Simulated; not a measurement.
# SrMnO3, PBE0: a self-consistent calculation at fixed positions

Program: an electronic-structure code (development build), plane waves with its own PAW datasets. The cell is a known structure type with other elements put in, at an estimated volume. It was generated, and needn't be a real material.

## Input

Lengths are in Å, energies in eV and positions fractional. Keys for the starting density, mixing and convergence are left out.

```yaml
crystal:
  lattice:
    - [3.868465, 0.0, 0.0]
    - [0.0, 3.868465, 0.0]
    - [0.0, 0.0, 3.868465]
  atoms:
    - { symbol: Sr, position: [0.5, 0.5, 0.5], spin: 0.0 }
    - { symbol: Mn, position: [0.0, 0.0, 0.0], spin: 4.5 }
    - { symbol: O, position: [0.5, 0.0, 0.0], spin: 0.0 }
    - { symbol: O, position: [0.0, 0.5, 0.0], spin: 0.0 }
    - { symbol: O, position: [0.0, 0.0, 0.5], spin: 0.0 }
kpoints:
  mp_grid: { grid: [5, 5, 5], shift: [0, 0, 0] }
magnetization:
  spin_polarized: true
scf:
  occupations: { method: fermi_dirac }
hamiltonian:
  pseudopotentials: { kind: paw }
  xc: pbe0
basis:
  ecutwfc: 420
```

## Result

- Free energy: -9150.1755 eV per cell, -1830.0351 eV per atom (its zero depends on the PAW datasets)
- Energy extrapolated to zero smearing: -9150.1748 eV per cell
- Valence electrons: 43
- k-points at the start of the run: 10
- Spin: collinear
- Total spin moment of the cell: about 3.0 μB

Electrons near each atom are the smooth valence density's integral over a sphere (radii in Å: Sr 1.40, Mn 1.40, O 0.95). The spheres may overlap, only waves up to 11 Å⁻¹ are summed, and the values aren't ionic charges. The spin moments are the program's own, from other spheres that don't overlap.

| Atom | Electrons | Spin moment, μB |
|---|---|---|
| Sr 1 | 8.03 | 0.00 |
| Mn 2 | 15.35 | 2.59 |
| O 3 | 5.73 | 0.03 |
| O 4 | 5.73 | 0.03 |
| O 5 | 5.73 | 0.03 |

Long-wave Fourier components of the smooth valence density, as its integral over the cell times exp(-iG·r), in electrons:

| h k l | d, Å | Re | Im |
|---|---|---|---|
| 0 0 1 | 3.869 | 10.6 | 0.00 |
| 0 1 0 | 3.869 | 10.6 | 0.00 |
| 1 0 0 | 3.869 | 10.6 | 0.00 |
| 0 1 1 | 2.735 | 9.37 | 0.00 |
| 0 1 -1 | 2.735 | 9.37 | 0.00 |
| 1 0 1 | 2.735 | 9.37 | 0.00 |
| 1 0 -1 | 2.735 | 9.37 | 0.00 |
| 1 1 0 | 2.735 | 9.37 | 0.00 |
| 1 -1 0 | 2.735 | 9.37 | 0.00 |
| 1 1 1 | 2.233 | -5.25 | 0.00 |
| 1 1 -1 | 2.233 | -5.25 | 0.00 |
| 1 -1 1 | 2.233 | -5.25 | 0.00 |
| 1 -1 -1 | 2.233 | -5.25 | 0.00 |
| 0 0 2 | 1.934 | 17.9 | 0.00 |

This state isn't known to be the ground state.
